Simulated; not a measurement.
# DyRu3B2, PBE: a self-consistent calculation at fixed positions

Program: an electronic-structure code (development build), plane waves with its own PAW datasets. The cell is strained, with displaced atoms. It was generated, and needn't be a real material.

## Input

Lengths are in Å, energies in eV and positions fractional. Keys for the starting density, mixing and convergence are left out.

```yaml
crystal:
  lattice:
    - [5.164259, -0.015655, 0.042278]
    - [-2.595687, 4.625289, 0.048451]
    - [0.023208, 0.044111, 3.008552]
  atoms:
    - { symbol: Dy, position: [0.964731, 0.993017, 0.983145] }
    - { symbol: Ru, position: [0.47893, 0.993517, 0.492403] }
    - { symbol: Ru, position: [0.46332, 0.450044, 0.499429] }
    - { symbol: Ru, position: [0.979867, 0.511916, 0.4204] }
    - { symbol: B, position: [0.333233, 0.704865, 0.062501] }
    - { symbol: B, position: [0.648532, 0.311171, 0.980872] }
kpoints:
  mp_grid: { grid: [4, 4, 6], shift: [0.0, 0.0, 0.5] }
magnetization:
  spin_polarized: true
scf:
  occupations: { method: gaussian, width: 0.1811 }
hamiltonian:
  pseudopotentials: { kind: paw }
  xc: pbe
basis:
  ecutwfc: 420
```

## Result

- Free energy: -28553.8183 eV per cell, -4758.9697 eV per atom (its zero depends on the PAW datasets)
- Energy extrapolated to zero smearing: -28553.7582 eV per cell
- Valence electrons: 74
- k-points at the start of the run: 48
- Spin: collinear
- Total spin moment of the cell: about 4.9 μB

Electrons near each atom are the smooth valence density's integral over a sphere (radii in Å: Dy 1.40, Ru 1.40, B 1.15). The spheres may overlap, only waves up to 11 Å⁻¹ are summed, and the values aren't ionic charges. The spin moments are the program's own, from other spheres that don't overlap.

| Atom | Electrons | Spin moment, μB |
|---|---|---|
| Dy 1 | 18.07 | 4.81 |
| Ru 2 | 16.08 | 0.04 |
| Ru 3 | 15.75 | 0.02 |
| Ru 4 | 15.90 | 0.02 |
| B 5 | 3.65 | 0.00 |
| B 6 | 3.55 | -0.01 |

Long-wave Fourier components of the smooth valence density, as its integral over the cell times exp(-iG·r), in electrons:

| h k l | d, Å | Re | Im |
|---|---|---|---|
| 0 1 0 | 4.616 | 2.42 | -1.70 |
| 1 -1 0 | 4.519 | 0.61 | -2.23 |
| 1 0 0 | 4.495 | 0.82 | 0.39 |
| 0 0 1 | 3.007 | -12.6 | -4.28 |
| 1 -2 0 | 2.651 | 5.12 | 7.12 |
| 1 1 0 | 2.636 | 3.42 | 5.43 |
| 2 -1 0 | 2.582 | 4.24 | 2.65 |
| 0 1 1 | 2.555 | 17.8 | 6.91 |
| 1 0 1 | 2.533 | 18.1 | 2.23 |
| 1 -1 -1 | 2.504 | 16.9 | -0.99 |
| 1 -1 1 | 2.503 | 15.7 | 10.0 |
| 0 1 -1 | 2.486 | 15.8 | -2.63 |
| 1 0 -1 | 2.467 | 18.2 | 6.42 |
| 0 2 0 | 2.308 | 28.7 | 4.77 |

This state isn't known to be the ground state. An open f shell has many self-consistent states, and a run often ends in a higher one.
